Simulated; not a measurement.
# SbTlF6, r2SCAN: a self-consistent calculation at fixed positions

Program: an electronic-structure code (development build), plane waves with its own PAW datasets. The cell is a known structure type with other elements put in, at an estimated volume. It was generated, and needn't be a real material.

## Input

Lengths are in Å, energies in eV and positions fractional. Keys for the starting density, mixing and convergence are left out.

```yaml
crystal:
  lattice:
    - [2.819495, 4.883505, 0.0]
    - [-2.819495, 4.883505, 0.0]
    - [0.0, -3.25567, 5.076706]
  atoms:
    - { symbol: Sb, position: [0.5, 0.5, 0.5] }
    - { symbol: Tl, position: [0.0, 0.0, 0.0] }
    - { symbol: F, position: [0.2352, 0.8902, 0.7615] }
    - { symbol: F, position: [0.6361, 0.2352, 0.7615] }
    - { symbol: F, position: [0.8902, 0.6361, 0.7615] }
    - { symbol: F, position: [0.7648, 0.1098, 0.2385] }
    - { symbol: F, position: [0.3639, 0.7648, 0.2385] }
    - { symbol: F, position: [0.1098, 0.3639, 0.2385] }
kpoints:
  mp_grid: { grid: [4, 4, 4], shift: [0.0, 0.0, 0.0] }
magnetization:
  spin_polarized: false
scf:
  occupations: { method: fermi_dirac }
  lower_state_search: "off"
hamiltonian:
  pseudopotentials: { kind: paw }
  xc: r2scan
basis:
  ecutwfc: 500
```

## Result

- Free energy: -22815.4115 eV per cell, -2851.9264 eV per atom (its zero depends on the PAW datasets)
- Energy extrapolated to zero smearing: -22815.4115 eV per cell
- Valence electrons: 70
- k-points at the start of the run: 14
- Spin: not polarised

Electrons near each atom are the smooth valence density's integral over a sphere (radii in Å: Sb 1.40, Tl 1.40, F 0.96). The spheres may overlap, only waves up to 11 Å⁻¹ are summed, and the values aren't ionic charges.

| Atom | Electrons |
|---|---|
| Sb 1 | 12.56 |
| Tl 2 | 11.49 |
| F 3 | 6.72 |
| F 4 | 6.72 |
| F 5 | 6.72 |
| F 6 | 6.72 |
| F 7 | 6.72 |
| F 8 | 6.72 |

Long-wave Fourier components of the smooth valence density, as its integral over the cell times exp(-iG·r), in electrons:

| h k l | d, Å | Re | Im |
|---|---|---|---|
| 0 0 1 | 5.077 | 1.03 | 0.00 |
| 0 1 0 | 4.650 | 0.88 | 0.00 |
| 1 0 0 | 4.650 | 0.88 | 0.00 |
| 1 1 -1 | 4.650 | 0.88 | 0.00 |
| 0 1 -1 | 4.111 | 24.4 | 0.00 |
| 1 0 -1 | 4.111 | 24.4 | 0.00 |
| 1 1 0 | 4.111 | 24.4 | 0.00 |
| 0 1 1 | 3.003 | 11.4 | 0.00 |
| 1 0 1 | 3.003 | 11.4 | 0.00 |
| 1 1 -2 | 3.003 | 11.4 | 0.00 |
| 1 2 -1 | 2.820 | -0.07 | 0.00 |
| 1 -1 0 | 2.820 | -0.07 | 0.00 |
| 2 1 -1 | 2.820 | -0.07 | 0.00 |
| 0 1 -2 | 2.584 | -3.38 | 0.00 |

This state isn't known to be the ground state.
